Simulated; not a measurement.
# Sb4N4Ca12, a composed functional: a self-consistent calculation at fixed positions

Program: an electronic-structure code (development build), plane waves with its own PAW datasets. The cell is disordered. It was generated, and needn't be a real material.

## Input

Lengths are in Å, energies in eV and positions fractional. Keys for the starting density, mixing and convergence are left out.

```yaml
crystal:
  lattice:
    - [6.785039, 0.726136, -0.439325]
    - [0.547117, 9.193232, 0.135884]
    - [-1.896145, 1.375074, 8.355754]
  atoms:
    - { symbol: Sb, position: [0.929138, 0.858416, 0.803151] }
    - { symbol: Sb, position: [0.413786, 0.100666, 0.46732] }
    - { symbol: Sb, position: [0.045224, 0.326942, 0.14128] }
    - { symbol: Sb, position: [0.57775, 0.876127, 0.913491] }
    - { symbol: "N", position: [0.667516, 0.79624, 0.605125] }
    - { symbol: "N", position: [0.484361, 0.610348, 0.586631] }
    - { symbol: "N", position: [0.013215, 0.326625, 0.867361] }
    - { symbol: "N", position: [0.705775, 0.963282, 0.414131] }
    - { symbol: Ca, position: [0.247318, 0.846621, 0.618043] }
    - { symbol: Ca, position: [0.256375, 0.283877, 0.692251] }
    - { symbol: Ca, position: [0.19041, 0.043877, 0.982566] }
    - { symbol: Ca, position: [0.706437, 0.529023, 0.218499] }
    - { symbol: Ca, position: [0.913999, 0.899748, 0.212226] }
    - { symbol: Ca, position: [0.433318, 0.800831, 0.316957] }
    - { symbol: Ca, position: [0.740093, 0.192035, 0.720724] }
    - { symbol: Ca, position: [0.334199, 0.465144, 0.369121] }
    - { symbol: Ca, position: [0.258553, 0.557529, 0.888476] }
    - { symbol: Ca, position: [0.770039, 0.575281, 0.858744] }
    - { symbol: Ca, position: [0.494193, 0.245117, 0.147692] }
    - { symbol: Ca, position: [0.936192, 0.162669, 0.423216] }
kpoints:
  mp_grid: { grid: [3, 2, 3], shift: [0.5, 0.0, 0.5] }
magnetization:
  spin_polarized: false
scf:
  occupations: { method: fermi_dirac }
  lower_state_search: "off"
hamiltonian:
  pseudopotentials: { kind: paw }
  xc: { exchange: { b88: 0.11, rpbe: 0.89 }, correlation: lyp }
basis:
  ecutwfc: 420
```

## Result

- Free energy: -49369.8087 eV per cell, -2468.4904 eV per atom (its zero depends on the PAW datasets)
- Energy extrapolated to zero smearing: -49369.5905 eV per cell
- Valence electrons: 200
- k-points at the start of the run: 10
- Spin: not polarised

Electrons near each atom are the smooth valence density's integral over a sphere (radii in Å: Sb 1.40, N 1.02, Ca 1.40). The spheres may overlap, only waves up to 11 Å⁻¹ are summed, and the values aren't ionic charges.

| Atom | Electrons |
|---|---|
| Sb 1 | 13.30 |
| Sb 2 | 13.24 |
| Sb 3 | 13.29 |
| Sb 4 | 13.27 |
| N 5 | 4.45 |
| N 6 | 4.48 |
| N 7 | 4.63 |
| N 8 | 4.53 |
| Ca 9 | 8.58 |
| Ca 10 | 8.54 |
| Ca 11 | 8.59 |
| Ca 12 | 8.53 |
| Ca 13 | 8.48 |
| Ca 14 | 8.52 |
| Ca 15 | 8.52 |
| Ca 16 | 8.55 |
| Ca 17 | 8.47 |
| Ca 18 | 8.57 |
| Ca 19 | 8.57 |
| Ca 20 | 8.60 |

Long-wave Fourier components of the smooth valence density, as its integral over the cell times exp(-iG·r), in electrons:

| h k l | d, Å | Re | Im |
|---|---|---|---|
| 0 1 0 | 8.878 | 19.6 | -3.71 |
| 0 0 1 | 8.184 | 4.26 | 6.56 |
| 0 1 1 | 6.778 | -30.1 | 12.1 |
| 1 0 0 | 6.444 | -6.86 | -2.67 |
| 1 0 -1 | 5.998 | 24.0 | 2.38 |
| 1 1 0 | 5.850 | -16.9 | -7.11 |
| 0 1 -1 | 5.466 | 4.96 | -3.43 |
| 1 1 -1 | 5.077 | -4.04 | -4.71 |
| 1 -1 -1 | 4.869 | 3.16 | -1.19 |
| 1 -1 0 | 4.750 | 15.5 | 18.5 |
| 1 1 1 | 4.494 | -18.8 | -7.07 |
| 1 0 1 | 4.462 | 17.4 | 13.5 |
| 0 2 0 | 4.439 | -6.20 | 20.4 |
| 0 2 1 | 4.304 | 5.83 | 9.15 |

This state isn't known to be the ground state.
